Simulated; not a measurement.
# FeF6Rb2K, PBE: a self-consistent calculation at fixed positions

Program: an electronic-structure code (development build), plane waves with its own PAW datasets. The cell is disordered. It was generated, and needn't be a real material.

## Input

Lengths are in Å, energies in eV and positions fractional. Keys for the starting density, mixing and convergence are left out.

```yaml
crystal:
  lattice:
    - [4.892508, 0.181205, 0.126533]
    - [0.316306, 5.631714, -0.970589]
    - [0.44804, 0.868762, 6.725789]
  atoms:
    - { symbol: Fe, position: [0.626998, 0.067072, 0.2887] }
    - { symbol: F, position: [0.230126, 0.264217, 0.362649] }
    - { symbol: F, position: [0.834111, 0.390144, 0.236082] }
    - { symbol: F, position: [0.771665, 0.670418, 0.335564] }
    - { symbol: F, position: [0.852878, 0.5742, 0.027892] }
    - { symbol: F, position: [0.324283, 0.16798, 0.580769] }
    - { symbol: F, position: [0.666847, 0.318742, 0.040402] }
    - { symbol: Rb, position: [0.177027, 0.96388, 0.009667] }
    - { symbol: Rb, position: [0.247249, 0.71263, 0.49974] }
    - { symbol: K, position: [0.798522, 0.28453, 0.663492] }
kpoints:
  mp_grid: { grid: [4, 3, 3], shift: [0.5, 0.0, 0.5] }
magnetization:
  spin_polarized: false
scf:
  occupations: { method: fermi_dirac }
  lower_state_search: "off"
hamiltonian:
  pseudopotentials: { kind: paw }
  xc: pbe
basis:
  ecutwfc: 420
```

## Result

- Free energy: -17392.0808 eV per cell, -1739.2081 eV per atom (its zero depends on the PAW datasets)
- Energy extrapolated to zero smearing: -17391.8465 eV per cell
- Valence electrons: 85
- k-points at the start of the run: 18
- Spin: not polarised

Electrons near each atom are the smooth valence density's integral over a sphere (radii in Å: Fe 1.40, F 0.96, Rb 1.40, K 1.40). The spheres may overlap, only waves up to 11 Å⁻¹ are summed, and the values aren't ionic charges.

| Atom | Electrons |
|---|---|
| Fe 1 | 15.06 |
| F 2 | 6.67 |
| F 3 | 6.64 |
| F 4 | 6.64 |
| F 5 | 6.64 |
| F 6 | 6.71 |
| F 7 | 6.65 |
| Rb 8 | 7.47 |
| Rb 9 | 7.49 |
| K 10 | 7.87 |

Long-wave Fourier components of the smooth valence density, as its integral over the cell times exp(-iG·r), in electrons:

| h k l | d, Å | Re | Im |
|---|---|---|---|
| 0 0 1 | 6.757 | -7.47 | -25.4 |
| 0 1 0 | 5.695 | 2.27 | -18.6 |
| 1 0 0 | 4.854 | -1.92 | 14.7 |
| 0 1 -1 | 4.460 | -2.47 | 5.61 |
| 0 1 1 | 4.257 | -6.41 | 0.82 |
| 1 0 1 | 4.144 | 20.5 | 16.2 |
| 1 1 0 | 3.873 | -6.97 | -4.52 |
| 1 0 -1 | 3.768 | -8.21 | 6.74 |
| 1 -1 0 | 3.538 | -17.0 | -18.6 |
| 1 1 1 | 3.432 | 14.5 | 5.65 |
| 0 0 2 | 3.379 | 0.80 | 0.35 |
| 1 1 -1 | 3.293 | 3.34 | -19.5 |
| 1 -1 1 | 3.275 | -2.24 | -6.38 |
| 1 -1 -1 | 3.011 | -2.74 | -16.5 |

This state isn't known to be the ground state.
